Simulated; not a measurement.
# Ta2S4Sn2, a composed functional: a self-consistent calculation at fixed positions

Program: an electronic-structure code (development build), plane waves with its own PAW datasets. The cell is strained, with displaced atoms. It was generated, and needn't be a real material.

## Input

Lengths are in Å, energies in eV and positions fractional. Keys for the starting density, mixing and convergence are left out.

```yaml
crystal:
  lattice:
    - [1.683977, 2.901892, -0.005262]
    - [-1.687098, 2.903693, 0.005027]
    - [-0.054284, -0.000717, 17.671295]
  atoms:
    - { symbol: Ta, position: [0.331529, 0.338335, 0.250254] }
    - { symbol: Ta, position: [0.683454, 0.668457, 0.750263] }
    - { symbol: S, position: [0.003288, 0.987089, 0.159836] }
    - { symbol: S, position: [0.984507, 0.999972, 0.661681] }
    - { symbol: S, position: [0.998323, 0.018195, 0.337823] }
    - { symbol: S, position: [0.010522, 0.98918, 0.841448] }
    - { symbol: Sn, position: [0.993724, 0.99654, 0.999517] }
    - { symbol: Sn, position: [0.002632, 0.00253, 0.499738] }
kpoints:
  mp_grid: { grid: [6, 6, 1], shift: [0.5, 0.5, 0.0] }
magnetization:
  spin_polarized: false
scf:
  occupations: { method: cold, width: 0.2266 }
  lower_state_search: "off"
hamiltonian:
  pseudopotentials: { kind: paw }
  xc: { exchange: { pbe: 0.23, b88: 0.77 }, correlation: pbesol }
basis:
  ecutwfc: 420
```

## Result

- Free energy: -35683.5926 eV per cell, -4460.4491 eV per atom (its zero depends on the PAW datasets)
- Energy extrapolated to zero smearing: -35683.5921 eV per cell
- Valence electrons: 78
- k-points at the start of the run: 18
- Spin: not polarised

Electrons near each atom are the smooth valence density's integral over a sphere (radii in Å: Ta 1.40, S 1.32, Sn 1.40). The spheres may overlap, only waves up to 11 Å⁻¹ are summed, and the values aren't ionic charges.

| Atom | Electrons |
|---|---|
| Ta 1 | 11.29 |
| Ta 2 | 11.27 |
| S 3 | 5.48 |
| S 4 | 5.51 |
| S 5 | 5.52 |
| S 6 | 5.48 |
| Sn 7 | 12.09 |
| Sn 8 | 12.08 |

Long-wave Fourier components of the smooth valence density, as the integral over the cell of the density times exp(-iG·r), in electrons:

| h k l | d, Å | Re | Im |
|---|---|---|---|
| 0 0 1 | 17.671 | 0.17 | -0.02 |
| 0 0 2 | 8.835 | -7.30 | 0.22 |
| 0 0 3 | 5.890 | 0.05 | 0.21 |
| 0 0 4 | 4.418 | 29.1 | 0.13 |
| 0 0 5 | 3.534 | -0.55 | 0.00 |
| 0 0 6 | 2.945 | 13.4 | 0.28 |
| 0 1 0 | 2.917 | 19.3 | 0.27 |
| 1 0 0 | 2.914 | 20.0 | 0.50 |
| 1 1 0 | 2.903 | 18.8 | 0.85 |
| 0 1 1 | 2.880 | -10.8 | 0.89 |
| 1 0 -1 | 2.877 | 11.3 | -0.30 |
| 0 1 -1 | 2.875 | 11.0 | 0.41 |
| 1 0 1 | 2.873 | -11.1 | 0.70 |
| 1 1 -1 | 2.864 | -9.98 | 1.51 |

This state isn't known to be the ground state.
